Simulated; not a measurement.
# Ag6H4Rb2, a composed functional: a self-consistent calculation at fixed positions

Program: an electronic-structure code (development build), plane waves with its own PAW datasets. The cell is a known structure type with other elements put in, at an estimated volume. It was generated, and needn't be a real material.

## Input

Lengths are in Å, energies in eV and positions fractional. Keys for the starting density, mixing and convergence are left out.

```yaml
crystal:
  lattice:
    - [0.0, 4.074039, 0.0]
    - [7.741292, -2.03702, 0.0]
    - [3.165115, 0.0, -7.442088]
  atoms:
    - { symbol: Ag, position: [0.6925, 0.385, 0.542] }
    - { symbol: Ag, position: [0.3075, 0.615, 0.458] }
    - { symbol: H, position: [0.5204, 0.0408, 0.7735] }
    - { symbol: H, position: [0.4796, 0.9592, 0.2265] }
    - { symbol: H, position: [0.2018, 0.4036, 0.2991] }
    - { symbol: H, position: [0.7982, 0.5964, 0.7009] }
    - { symbol: Ag, position: [0.0622, 0.1244, 0.5922] }
    - { symbol: Ag, position: [0.9378, 0.8756, 0.4078] }
    - { symbol: Rb, position: [0.1347, 0.2694, 0.9535] }
    - { symbol: Rb, position: [0.8653, 0.7306, 0.0465] }
    - { symbol: Ag, position: [0.5878, 0.1756, 0.3745] }
    - { symbol: Ag, position: [0.4122, 0.8244, 0.6255] }
kpoints:
  mp_grid: { grid: [5, 3, 3], shift: [0.0, 0.5, 0.0] }
magnetization:
  spin_polarized: false
scf:
  occupations: { method: fermi_dirac }
  lower_state_search: "off"
hamiltonian:
  pseudopotentials: { kind: paw }
  xc: { exchange: rpw86, correlation: lyp }
basis:
  ecutwfc: 420
```

## Result

- Free energy: -52466.9211 eV per cell, -4372.2434 eV per atom (its zero depends on the PAW datasets)
- Energy extrapolated to zero smearing: -52466.8411 eV per cell
- Valence electrons: 136
- k-points at the start of the run: 23
- Spin: not polarised

Electrons near each atom are the smooth valence density's integral over a sphere (radii in Å: Ag 1.40, H 0.66, Rb 1.40). The spheres may overlap, only waves up to 11 Å⁻¹ are summed, and the values aren't ionic charges.

| Atom | Electrons |
|---|---|
| Ag 1 | 18.18 |
| Ag 2 | 18.18 |
| H 3 | 0.57 |
| H 4 | 0.57 |
| H 5 | 0.56 |
| H 6 | 0.56 |
| Ag 7 | 18.12 |
| Ag 8 | 18.12 |
| Rb 9 | 7.44 |
| Rb 10 | 7.44 |
| Ag 11 | 18.17 |
| Ag 12 | 18.17 |

Long-wave Fourier components of the smooth valence density, as its integral over the cell times exp(-iG·r), in electrons:

| h k l | d, Å | Re | Im |
|---|---|---|---|
| 0 0 1 | 7.442 | -74.2 | 0.00 |
| 0 1 0 | 7.124 | 12.8 | 0.00 |
| 0 1 1 | 6.594 | -6.38 | 0.00 |
| 0 1 -1 | 4.363 | -6.93 | 0.00 |
| 0 1 2 | 4.003 | -8.17 | 0.00 |
| 1 -1 0 | 3.917 | -2.23 | 0.00 |
| 1 0 0 | 3.917 | -2.23 | 0.00 |
| 0 2 1 | 3.853 | -8.13 | 0.00 |
| 0 0 2 | 3.721 | 41.8 | 0.00 |
| 1 0 1 | 3.631 | 20.9 | 0.00 |
| 1 -1 -1 | 3.631 | 20.9 | 0.00 |
| 0 2 0 | 3.562 | -20.6 | 0.00 |
| 1 -1 1 | 3.322 | 0.57 | 0.00 |
| 1 0 -1 | 3.322 | 0.57 | 0.00 |

This state isn't known to be the ground state.
